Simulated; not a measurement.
# S4Hg2Y, PBE: a self-consistent calculation at fixed positions

Program: an electronic-structure code (development build), plane waves with its own PAW datasets. The cell is a crystal's, with a point defect. It was generated, and needn't be a real material.

## Input

Lengths are in Å, energies in eV and positions fractional. Keys for the starting density, mixing and convergence are left out.

```yaml
crystal:
  lattice:
    - [6.042457, 3.457064, -0.070657]
    - [-1.970218, 3.380968, 0.002638]
    - [1.976259, 3.389431, 6.513224]
  atoms:
    - { symbol: S, position: [0.276114, 0.607497, 0.779887] }
    - { symbol: S, position: [0.776462, 0.108279, 0.76797] }
    - { symbol: S, position: [0.202918, 0.861067, 0.264346] }
    - { symbol: S, position: [0.712045, 0.377576, 0.261173] }
    - { symbol: Hg, position: [0.462354, 0.799942, 0.406124] }
    - { symbol: Hg, position: [0.96448, 0.290977, 0.412482] }
    - { symbol: "Y", position: [0.500182, 0.501714, 0.004222] }
kpoints:
  mp_grid: { grid: [3, 5, 3], shift: [0.0, 0.0, 0.5] }
magnetization:
  spin_polarized: false
scf:
  occupations: { method: fermi_dirac, width: 0.0242 }
hamiltonian:
  pseudopotentials: { kind: paw }
  xc: pbe
total_charge: -2
basis:
  ecutwfc: 420
```

## Result

- Free energy: -35070.9284 eV per cell, -5010.1326 eV per atom (its zero depends on the PAW datasets)
- Energy extrapolated to zero smearing: -35070.9259 eV per cell
- Valence electrons: 77
- k-points at the start of the run: 23
- Spin: not polarised

Electrons near each atom are the smooth valence density's integral over a sphere (radii in Å: S 1.32, Hg 1.40, Y 1.40). The spheres may overlap, only waves up to 11 Å⁻¹ are summed, and the values aren't ionic charges.

| Atom | Electrons |
|---|---|
| S 1 | 5.38 |
| S 2 | 5.52 |
| S 3 | 5.61 |
| S 4 | 5.52 |
| Hg 5 | 18.86 |
| Hg 6 | 18.94 |
| Y 7 | 8.98 |

Long-wave Fourier components of the smooth valence density, as its integral over the cell times exp(-iG·r), in electrons:

| h k l | d, Å | Re | Im |
|---|---|---|---|
| 0 0 1 | 6.546 | -20.2 | -19.3 |
| 1 0 0 | 6.198 | -8.53 | -0.21 |
| 1 0 1 | 6.095 | -9.37 | 0.35 |
| 0 1 1 | 3.750 | -6.67 | 0.62 |
| 0 1 0 | 3.748 | -5.98 | 0.04 |
| 1 0 -1 | 3.732 | -6.74 | -0.54 |
| 1 0 2 | 3.664 | -4.56 | -0.07 |
| 2 0 1 | 3.480 | -14.2 | -23.9 |
| 1 -1 0 | 3.423 | -14.2 | 24.1 |
| 1 1 1 | 3.399 | -14.5 | 23.6 |
| 0 0 2 | 3.273 | 4.89 | 26.8 |
| 2 0 0 | 3.099 | 18.3 | 10.3 |
| 2 0 2 | 3.047 | 14.1 | 23.7 |
| 1 -1 -1 | 3.047 | 13.1 | -24.2 |

This state isn't known to be the ground state.
